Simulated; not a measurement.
# Cs2I6Se2, PBE: a self-consistent calculation at fixed positions

Program: an electronic-structure code (development build), plane waves with its own PAW datasets. The cell is a known structure type with other elements put in, at an estimated volume. It was generated, and needn't be a real material.

## Input

Lengths are in Å, energies in eV and positions fractional. Keys for the starting density, mixing and convergence are left out.

```yaml
crystal:
  lattice:
    - [4.096509, 7.095362, 0.0]
    - [-4.096509, 7.095362, 0.0]
    - [0.0, 0.0, 6.83155]
  atoms:
    - { symbol: Cs, position: [0.3333, 0.3334, 0.25] }
    - { symbol: Cs, position: [0.6666, 0.6667, 0.75] }
    - { symbol: I, position: [0.169, 0.662, 0.75] }
    - { symbol: I, position: [0.338, 0.831, 0.25] }
    - { symbol: I, position: [0.169, 0.169, 0.75] }
    - { symbol: I, position: [0.831, 0.338, 0.25] }
    - { symbol: I, position: [0.662, 0.169, 0.75] }
    - { symbol: I, position: [0.831, 0.831, 0.25] }
    - { symbol: Se, position: [0.0, 0.0, 0.0] }
    - { symbol: Se, position: [0.0, 0.0, 0.5] }
kpoints:
  mp_grid: { grid: [3, 3, 3], shift: [0.0, 0.0, 0.5] }
magnetization:
  spin_polarized: false
scf:
  occupations: { method: gaussian, width: 0.2699 }
  lower_state_search: "off"
hamiltonian:
  pseudopotentials: { kind: paw }
  xc: pbe
basis:
  ecutwfc: 420
```

## Result

- Free energy: -67360.5512 eV per cell, -6736.0551 eV per atom (its zero depends on the PAW datasets)
- Energy extrapolated to zero smearing: -67360.3679 eV per cell
- Valence electrons: 152
- k-points at the start of the run: 8
- Spin: not polarised

Electrons near each atom are the smooth valence density's integral over a sphere (radii in Å: Cs 1.40, I 1.40, Se 1.40). The spheres may overlap, only waves up to 11 Å⁻¹ are summed, and the values aren't ionic charges.

| Atom | Electrons |
|---|---|
| Cs 1 | 6.67 |
| Cs 2 | 6.67 |
| I 3 | 15.03 |
| I 4 | 15.03 |
| I 5 | 15.03 |
| I 6 | 15.03 |
| I 7 | 15.03 |
| I 8 | 15.03 |
| Se 9 | 14.76 |
| Se 10 | 14.76 |

Long-wave Fourier components of the smooth valence density, as its integral over the cell times exp(-iG·r), in electrons:

| h k l | d, Å | Re | Im |
|---|---|---|---|
| 1 1 0 | 7.095 | 36.0 | 0.00 |
| 0 1 0 | 7.095 | 36.0 | 0.00 |
| 1 0 0 | 7.095 | 36.0 | 0.00 |
| 1 1 1 | 4.921 | -14.7 | 0.00 |
| 1 1 -1 | 4.921 | 14.7 | 0.00 |
| 0 1 1 | 4.921 | 14.7 | 0.00 |
| 0 1 -1 | 4.921 | -14.7 | 0.00 |
| 1 0 1 | 4.921 | 14.7 | 0.00 |
| 1 0 -1 | 4.921 | -14.7 | 0.00 |
| 1 2 0 | 4.096 | 9.66 | 0.00 |
| 2 1 0 | 4.096 | 9.66 | 0.00 |
| 1 -1 0 | 4.096 | 9.66 | 0.01 |
| 2 2 0 | 3.548 | -14.7 | 0.00 |
| 0 2 0 | 3.548 | -14.7 | 0.00 |

This state isn't known to be the ground state.
